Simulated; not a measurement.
# Ga2Ag2, PBE: a self-consistent calculation at fixed positions

Program: an electronic-structure code (development build), plane waves with its own PAW datasets. The cell is strained, with displaced atoms. It was generated, and needn't be a real material.

## Input

Lengths are in Å, energies in eV and positions fractional. Keys for the starting density, mixing and convergence are left out.

```yaml
crystal:
  lattice:
    - [3.216841, 0.009774, -3.221939]
    - [0.004241, 3.236564, -0.005533]
    - [3.233973, -0.001292, 3.239072]
  atoms:
    - { symbol: Ga, position: [0.001312, 0.473749, 0.524859] }
    - { symbol: Ga, position: [0.517088, 0.55253, 0.007068] }
    - { symbol: Ag, position: [0.029932, 0.948064, 0.011691] }
    - { symbol: Ag, position: [0.573186, 0.057167, 0.44074] }
kpoints:
  mp_grid: { grid: [4, 6, 4], shift: [0.5, 0.5, 0.5] }
magnetization:
  spin_polarized: false
scf:
  occupations: { method: fermi_dirac }
  lower_state_search: "off"
hamiltonian:
  pseudopotentials: { kind: paw }
  xc: pbe
basis:
  ecutwfc: 420
```

## Result

- Free energy: -22746.3438 eV per cell, -5686.5859 eV per atom (its zero depends on the PAW datasets)
- Energy extrapolated to zero smearing: -22746.3149 eV per cell
- Valence electrons: 64
- k-points at the start of the run: 48
- Spin: not polarised

Electrons near each atom are the smooth valence density's integral over a sphere (radii in Å: Ga 1.40, Ag 1.40). The spheres may overlap, only waves up to 11 Å⁻¹ are summed, and the values aren't ionic charges.

| Atom | Electrons |
|---|---|
| Ga 1 | 12.07 |
| Ga 2 | 12.07 |
| Ag 3 | 18.19 |
| Ag 4 | 18.26 |

Long-wave Fourier components of the smooth valence density, as its integral over the cell times exp(-iG·r), in electrons:

| h k l | d, Å | Re | Im |
|---|---|---|---|
| 0 0 1 | 4.577 | 1.16 | -5.66 |
| 1 0 0 | 4.553 | 1.42 | 5.10 |
| 0 1 0 | 3.236 | 6.77 | 1.10 |
| 1 0 -1 | 3.231 | 3.36 | -12.2 |
| 1 0 1 | 3.225 | 7.41 | -1.62 |
| 0 1 -1 | 2.643 | 1.95 | 17.1 |
| 1 1 0 | 2.643 | 2.85 | 5.04 |
| 0 1 1 | 2.642 | 0.22 | 5.89 |
| 1 -1 0 | 2.633 | -1.50 | -1.15 |
| 1 1 -1 | 2.290 | 27.6 | -7.65 |
| 0 0 2 | 2.289 | 31.8 | 2.22 |
| 1 1 1 | 2.288 | 33.1 | -7.14 |
| 1 -1 -1 | 2.283 | 32.6 | -6.80 |
| 1 -1 1 | 2.282 | 32.3 | -3.93 |

This state isn't known to be the ground state.
